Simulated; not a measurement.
# Pb2Ti2O6, r2SCAN +U: a self-consistent calculation at fixed positions

Program: an electronic-structure code (development build), plane waves with its own PAW datasets. The cell matches entry 2107524 of the Crystallography Open Database, at 0.963 times its volume per atom.

## Input

Lengths are in Å, energies in eV and positions fractional. Keys for the starting density, mixing and convergence are left out.

```yaml
crystal:
  lattice:
    - [3.87243271, 3.87243271, 0.0]
    - [3.87243271, -3.87243271, 0.0]
    - [0.0, 0.0, 4.05158124]
  atoms:
    - { symbol: Pb, position: [0.0, 0.0, 0.0] }
    - { symbol: Pb, position: [0.5, 0.5, 0.0] }
    - { symbol: Ti, position: [0.0, 0.5, 0.5325] }
    - { symbol: Ti, position: [0.5, 0.0, 0.5325] }
    - { symbol: O, position: [0.0, 0.5, 0.096] }
    - { symbol: O, position: [0.5, 0.0, 0.096] }
    - { symbol: O, position: [0.25, 0.25, 0.596] }
    - { symbol: O, position: [0.75, 0.75, 0.596] }
    - { symbol: O, position: [0.25, 0.75, 0.596] }
    - { symbol: O, position: [0.75, 0.25, 0.596] }
kpoints:
  mp_grid: { grid: [4, 4, 5], shift: [0.0, 0.0, 0.5] }
magnetization:
  spin_polarized: true
scf:
  occupations: { method: fermi_dirac }
hamiltonian:
  pseudopotentials: { kind: paw }
  xc: r2scan
  hubbard:
    projectors: all-electron-ortho-atomic
    sites: [{ species: Ti, l: d, u_eff: 6.02 }]
basis:
  ecutwfc: 500
```

## Result

- Free energy: -32261.7496 eV per cell, -3226.1750 eV per atom (its zero depends on the PAW datasets)
- Energy extrapolated to zero smearing: -32261.7496 eV per cell
- Valence electrons: 88
- k-points at the start of the run: 18
- Spin: collinear, with every site's spin moment under 0.01 μB

Electrons near each atom are the smooth valence density's integral over a sphere (radii in Å: Pb 1.40, Ti 1.40, O 0.95). The spheres may overlap, only waves up to 11 Å⁻¹ are summed, and the values aren't ionic charges.

| Atom | Electrons |
|---|---|
| Pb 1 | 11.85 |
| Pb 2 | 11.85 |
| Ti 3 | 12.02 |
| Ti 4 | 12.02 |
| O 5 | 5.79 |
| O 6 | 5.79 |
| O 7 | 5.80 |
| O 8 | 5.80 |
| O 9 | 5.80 |
| O 10 | 5.80 |

Long-wave Fourier components of the smooth valence density, as its integral over the cell times exp(-iG·r), in electrons:

| h k l | d, Å | Re | Im |
|---|---|---|---|
| 0 0 1 | 4.052 | -6.36 | 9.25 |
| 1 1 0 | 3.872 | -8.47 | 0.00 |
| 1 -1 0 | 3.872 | -8.47 | 0.00 |
| 1 1 1 | 2.799 | 19.8 | 2.20 |
| 1 1 -1 | 2.799 | 19.8 | -2.20 |
| 1 -1 1 | 2.799 | 19.8 | 2.20 |
| 1 -1 -1 | 2.799 | 19.8 | -2.20 |
| 0 2 0 | 2.738 | 18.0 | 0.00 |
| 2 0 0 | 2.738 | 18.0 | 0.00 |
| 0 2 1 | 2.269 | 17.6 | -10.1 |
| 0 2 -1 | 2.269 | 17.6 | 10.1 |
| 2 0 1 | 2.269 | 17.6 | -10.1 |
| 2 0 -1 | 2.269 | 17.6 | 10.1 |
| 0 0 2 | 2.026 | 24.2 | -21.5 |

This state isn't known to be the ground state.
